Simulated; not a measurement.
# PtF6Zn, a composed functional: a self-consistent calculation at fixed positions

Program: an electronic-structure code (development build), plane waves with its own PAW datasets. The cell matches entry 1536605 of the Crystallography Open Database, at 0.987 times its volume per atom.

## Input

Lengths are in Å, energies in eV and positions fractional. Keys for the starting density, mixing and convergence are left out.

```yaml
crystal:
  lattice:
    - [2.478917, 4.293604, 0.0]
    - [-2.478917, 4.293604, 0.0]
    - [0.0, -2.862403, 4.586166]
  atoms:
    - { symbol: Pt, position: [0.0, 0.0, 0.0] }
    - { symbol: F, position: [0.234, 0.644, 0.745] }
    - { symbol: F, position: [0.867, 0.234, 0.745] }
    - { symbol: F, position: [0.644, 0.867, 0.745] }
    - { symbol: F, position: [0.766, 0.356, 0.255] }
    - { symbol: F, position: [0.133, 0.766, 0.255] }
    - { symbol: F, position: [0.356, 0.133, 0.255] }
    - { symbol: Zn, position: [0.5, 0.5, 0.5] }
kpoints:
  mp_grid: { grid: [5, 5, 4], shift: [0.0, 0.0, 0.5] }
magnetization:
  spin_polarized: false
scf:
  occupations: { method: fermi_dirac, width: 0.0186 }
  lower_state_search: "off"
hamiltonian:
  pseudopotentials: { kind: paw }
  xc: { exchange: rpbe, correlation: lyp }
basis:
  ecutwfc: 420
```

## Result

- Free energy: -20712.0955 eV per cell, -2589.0119 eV per atom (its zero depends on the PAW datasets)
- Energy extrapolated to zero smearing: -20712.0955 eV per cell
- Valence electrons: 72
- k-points at the start of the run: 50
- Spin: not polarised

Electrons near each atom are the smooth valence density's integral over a sphere (radii in Å: Pt 1.40, F 0.96, Zn 1.40). The spheres may overlap, only waves up to 11 Å⁻¹ are summed, and the values aren't ionic charges.

| Atom | Electrons |
|---|---|
| Pt 1 | 18.08 |
| F 2 | 6.80 |
| F 3 | 6.80 |
| F 4 | 6.80 |
| F 5 | 6.80 |
| F 6 | 6.80 |
| F 7 | 6.80 |
| Zn 8 | 12.02 |

Long-wave Fourier components of the smooth valence density, as its integral over the cell times exp(-iG·r), in electrons:

| h k l | d, Å | Re | Im |
|---|---|---|---|
| 0 0 1 | 4.586 | 2.81 | 0.00 |
| 1 1 -1 | 4.099 | 5.48 | 0.00 |
| 0 1 0 | 4.099 | 5.48 | 0.00 |
| 1 0 0 | 4.099 | 5.48 | 0.00 |
| 1 1 0 | 3.642 | 27.5 | 0.00 |
| 0 1 -1 | 3.642 | 27.5 | 0.00 |
| 1 0 -1 | 3.642 | 27.5 | 0.00 |
| 0 1 1 | 2.684 | 11.9 | 0.00 |
| 1 0 1 | 2.684 | 11.9 | 0.00 |
| 1 1 -2 | 2.684 | 11.9 | 0.00 |
| 1 2 -1 | 2.479 | 3.22 | 0.00 |
| 2 1 -1 | 2.479 | 3.22 | 0.00 |
| 1 -1 0 | 2.479 | 3.22 | 0.00 |
| 0 1 -2 | 2.317 | -0.86 | 0.00 |

This state isn't known to be the ground state.
